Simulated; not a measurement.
# Ba2Au4S4, r2SCAN: a self-consistent calculation at fixed positions

Program: an electronic-structure code (development build), plane waves with its own PAW datasets. The cell is strained, with displaced atoms. It was generated, and needn't be a real material.

## Input

Lengths are in Å, energies in eV and positions fractional. Keys for the starting density, mixing and convergence are left out.

```yaml
crystal:
  lattice:
    - [0.117295, 6.294975, 0.062319]
    - [6.394705, 0.117295, 0.142641]
    - [3.113272, 3.143778, -6.294215]
  atoms:
    - { symbol: Ba, position: [0.391833, 0.650625, 0.73621] }
    - { symbol: Ba, position: [0.598675, 0.375736, 0.244267] }
    - { symbol: Au, position: [0.987089, 0.481775, 0.503272] }
    - { symbol: Au, position: [0.501791, 0.997736, 0.98067] }
    - { symbol: Au, position: [0.96765, 0.948095, 0.526738] }
    - { symbol: Au, position: [0.033878, 0.949058, 0.991578] }
    - { symbol: S, position: [0.144663, 0.410919, 0.19505] }
    - { symbol: S, position: [0.384641, 0.09101, 0.749136] }
    - { symbol: S, position: [0.887034, 0.631012, 0.747366] }
    - { symbol: S, position: [0.642628, 0.884393, 0.239856] }
kpoints:
  mp_grid: { grid: [3, 3, 3], shift: [0.5, 0.0, 0.5] }
magnetization:
  spin_polarized: false
scf:
  occupations: { method: gaussian, width: 0.0689 }
  lower_state_search: "off"
hamiltonian:
  pseudopotentials: { kind: paw }
  xc: r2scan
basis:
  ecutwfc: 500
```

## Result

- Free energy: -68214.2926 eV per cell, -6821.4293 eV per atom (its zero depends on the PAW datasets)
- Energy extrapolated to zero smearing: -68214.2926 eV per cell
- Valence electrons: 120
- k-points at the start of the run: 14
- Spin: not polarised

Electrons near each atom are the smooth valence density's integral over a sphere (radii in Å: Ba 1.40, Au 1.40, S 1.32). The spheres may overlap, only waves up to 11 Å⁻¹ are summed, and the values aren't ionic charges.

| Atom | Electrons |
|---|---|
| Ba 1 | 7.40 |
| Ba 2 | 7.34 |
| Au 3 | 17.93 |
| Au 4 | 18.19 |
| Au 5 | 18.14 |
| Au 6 | 18.09 |
| S 7 | 5.36 |
| S 8 | 6.04 |
| S 9 | 6.08 |
| S 10 | 5.50 |

Long-wave Fourier components of the smooth valence density, as its integral over the cell times exp(-iG·r), in electrons:

| h k l | d, Å | Re | Im |
|---|---|---|---|
| 0 0 1 | 6.391 | 1.71 | 6.40 |
| 0 1 0 | 5.817 | 22.6 | 11.2 |
| 1 0 0 | 5.686 | 21.0 | 0.87 |
| 0 1 1 | 5.615 | 20.1 | 7.69 |
| 1 0 1 | 5.604 | -23.2 | -6.05 |
| 1 1 1 | 4.566 | 3.70 | -2.03 |
| 1 -1 0 | 4.403 | -3.08 | -8.26 |
| 1 1 0 | 3.796 | -6.46 | 6.99 |
| 1 -1 1 | 3.656 | 3.41 | -5.44 |
| 1 1 2 | 3.639 | 4.43 | 0.80 |
| 0 1 -1 | 3.619 | 34.1 | -4.85 |
| 1 -1 -1 | 3.596 | -6.36 | -3.43 |
| 1 0 -1 | 3.558 | -30.7 | -8.80 |
| 1 0 2 | 3.498 | 32.2 | -6.29 |

This state isn't known to be the ground state.
